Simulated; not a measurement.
# BiAgNa2Cl6, r2SCAN: a self-consistent calculation at fixed positions

Program: an electronic-structure code (development build), plane waves with its own PAW datasets. The cell is a known structure type with other elements put in, at an estimated volume, with no exact symmetry. It was generated, and needn't be a real material.

## Input

Lengths are in Å, energies in eV and positions fractional. Keys for the starting density, mixing and convergence are left out.

```yaml
crystal:
  lattice:
    - [0.20475506, 5.16167114, 5.16540553]
    - [5.56796475, 0.1556416, 5.21451899]
    - [5.65646931, 5.29928917, 0.06713805]
  atoms:
    - { symbol: Bi, position: [0.013838, 0.977397, 0.027127] }
    - { symbol: Ag, position: [0.531402, 0.476348, 0.502621] }
    - { symbol: Na, position: [0.818508, 0.705969, 0.740054] }
    - { symbol: Na, position: [0.199474, 0.28508, 0.278842] }
    - { symbol: Cl, position: [0.795522, 0.709496, 0.278657] }
    - { symbol: Cl, position: [0.228583, 0.245167, 0.745916] }
    - { symbol: Cl, position: [0.242749, 0.780375, 0.741072] }
    - { symbol: Cl, position: [0.756515, 0.265068, 0.228076] }
    - { symbol: Cl, position: [0.739707, 0.247025, 0.759885] }
    - { symbol: Cl, position: [0.239107, 0.759336, 0.238271] }
kpoints:
  mp_grid: { grid: [3, 3, 3], shift: [0.5, 0.0, 0.5] }
magnetization:
  spin_polarized: false
scf:
  occupations: { method: fermi_dirac }
  lower_state_search: "off"
hamiltonian:
  pseudopotentials: { kind: paw }
  xc: r2scan
basis:
  ecutwfc: 500
```

## Result

- Free energy: -29504.7616 eV per cell, -2950.4762 eV per atom (its zero depends on the PAW datasets)
- Energy extrapolated to zero smearing: -29504.7616 eV per cell
- Valence electrons: 94
- k-points at the start of the run: 14
- Spin: not polarised

Electrons near each atom are the smooth valence density's integral over a sphere (radii in Å: Bi 1.40, Ag 1.40, Na 1.40, Cl 1.28). The spheres may overlap, only waves up to 11 Å⁻¹ are summed, and the values aren't ionic charges.

| Atom | Electrons |
|---|---|
| Bi 1 | 12.88 |
| Ag 2 | 17.96 |
| Na 3 | 8.02 |
| Na 4 | 8.03 |
| Cl 5 | 6.30 |
| Cl 6 | 6.28 |
| Cl 7 | 6.21 |
| Cl 8 | 6.23 |
| Cl 9 | 6.28 |
| Cl 10 | 6.39 |

Long-wave Fourier components of the smooth valence density, as its integral over the cell times exp(-iG·r), in electrons:

| h k l | d, Å | Re | Im |
|---|---|---|---|
| 1 1 1 | 6.238 | -1.39 | -0.18 |
| 0 0 1 | 6.136 | -6.71 | -1.37 |
| 0 1 0 | 6.004 | -8.85 | -1.32 |
| 1 0 0 | 5.934 | 4.42 | 1.85 |
| 0 1 1 | 5.502 | 25.4 | 3.43 |
| 1 1 0 | 5.155 | 23.7 | -1.54 |
| 1 0 1 | 5.147 | 22.9 | -5.94 |
| 1 1 2 | 3.866 | 28.1 | -7.87 |
| 1 2 1 | 3.804 | 28.8 | 1.45 |
| 1 0 -1 | 3.722 | 26.9 | -0.32 |
| 1 -1 0 | 3.660 | 24.4 | -11.8 |
| 2 1 1 | 3.647 | 27.7 | -8.16 |
| 0 1 -1 | 3.638 | 28.0 | 2.65 |
| 1 2 2 | 3.351 | -8.98 | -1.36 |

This state isn't known to be the ground state.
